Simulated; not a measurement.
# Al4O6, r2SCAN: a self-consistent calculation at fixed positions

Program: an electronic-structure code (development build), plane waves with its own PAW datasets. The cell is strained, with displaced atoms. It was generated, and needn't be a real material.

## Input

Lengths are in Å, energies in eV and positions fractional. Keys for the starting density, mixing and convergence are left out.

```yaml
crystal:
  lattice:
    - [4.749627, -0.075526, 0.038787]
    - [-2.440221, 4.114069, -0.020639]
    - [0.078899, -2.718843, 4.294637]
  atoms:
    - { symbol: Al, position: [0.32083, 0.690481, 0.032521] }
    - { symbol: Al, position: [0.138754, 0.352861, 0.492293] }
    - { symbol: Al, position: [0.572831, 0.262913, 0.963058] }
    - { symbol: Al, position: [0.830355, 0.69701, 0.512295] }
    - { symbol: O, position: [0.511273, 0.467094, 0.710687] }
    - { symbol: O, position: [0.209284, 0.757931, 0.700218] }
    - { symbol: O, position: [0.976736, 0.219026, 0.789353] }
    - { symbol: O, position: [0.41751, 0.473735, 0.248792] }
    - { symbol: O, position: [0.729417, 0.215584, 0.247483] }
    - { symbol: O, position: [0.014901, 0.737657, 0.217609] }
kpoints:
  mp_grid: { grid: [5, 5, 4], shift: [0.5, 0.0, 0.5] }
magnetization:
  spin_polarized: false
scf:
  occupations: { method: gaussian, width: 0.0471 }
  lower_state_search: "off"
hamiltonian:
  pseudopotentials: { kind: paw }
  xc: r2scan
basis:
  ecutwfc: 500
```

## Result

- Free energy: -5585.8961 eV per cell, -558.5896 eV per atom (its zero depends on the PAW datasets)
- Energy extrapolated to zero smearing: -5585.8961 eV per cell
- Valence electrons: 48
- k-points at the start of the run: 50
- Spin: not polarised

Electrons near each atom are the smooth valence density's integral over a sphere (radii in Å: Al 1.40, O 0.95). The spheres may overlap, only waves up to 11 Å⁻¹ are summed, and the values aren't ionic charges.

| Atom | Electrons |
|---|---|
| Al 1 | 4.41 |
| Al 2 | 5.26 |
| Al 3 | 4.34 |
| Al 4 | 4.68 |
| O 5 | 5.94 |
| O 6 | 6.11 |
| O 7 | 5.99 |
| O 8 | 6.03 |
| O 9 | 6.01 |
| O 10 | 6.01 |

Long-wave Fourier components of the smooth valence density, as its integral over the cell times exp(-iG·r), in electrons:

| h k l | d, Å | Re | Im |
|---|---|---|---|
| 0 0 1 | 4.293 | -0.49 | -0.43 |
| 1 -1 0 | 3.942 | -1.02 | -0.66 |
| 0 1 -1 | 3.885 | 1.29 | -2.53 |
| 1 0 0 | 3.876 | 1.11 | -2.15 |
| 1 -1 1 | 3.518 | -5.82 | 2.32 |
| 0 1 0 | 3.443 | -8.93 | -1.56 |
| 1 0 -1 | 3.405 | -3.93 | -0.03 |
| 1 0 1 | 2.537 | 6.69 | 2.30 |
| 1 -1 -1 | 2.529 | 3.81 | -0.41 |
| 0 1 -2 | 2.527 | 0.50 | -0.46 |
| 1 -2 1 | 2.391 | -9.63 | -0.69 |
| 2 -1 0 | 2.374 | -8.94 | -1.90 |
| 1 1 -1 | 2.326 | -10.9 | -2.17 |
| 1 -1 2 | 2.204 | -3.68 | 1.05 |

This state isn't known to be the ground state.
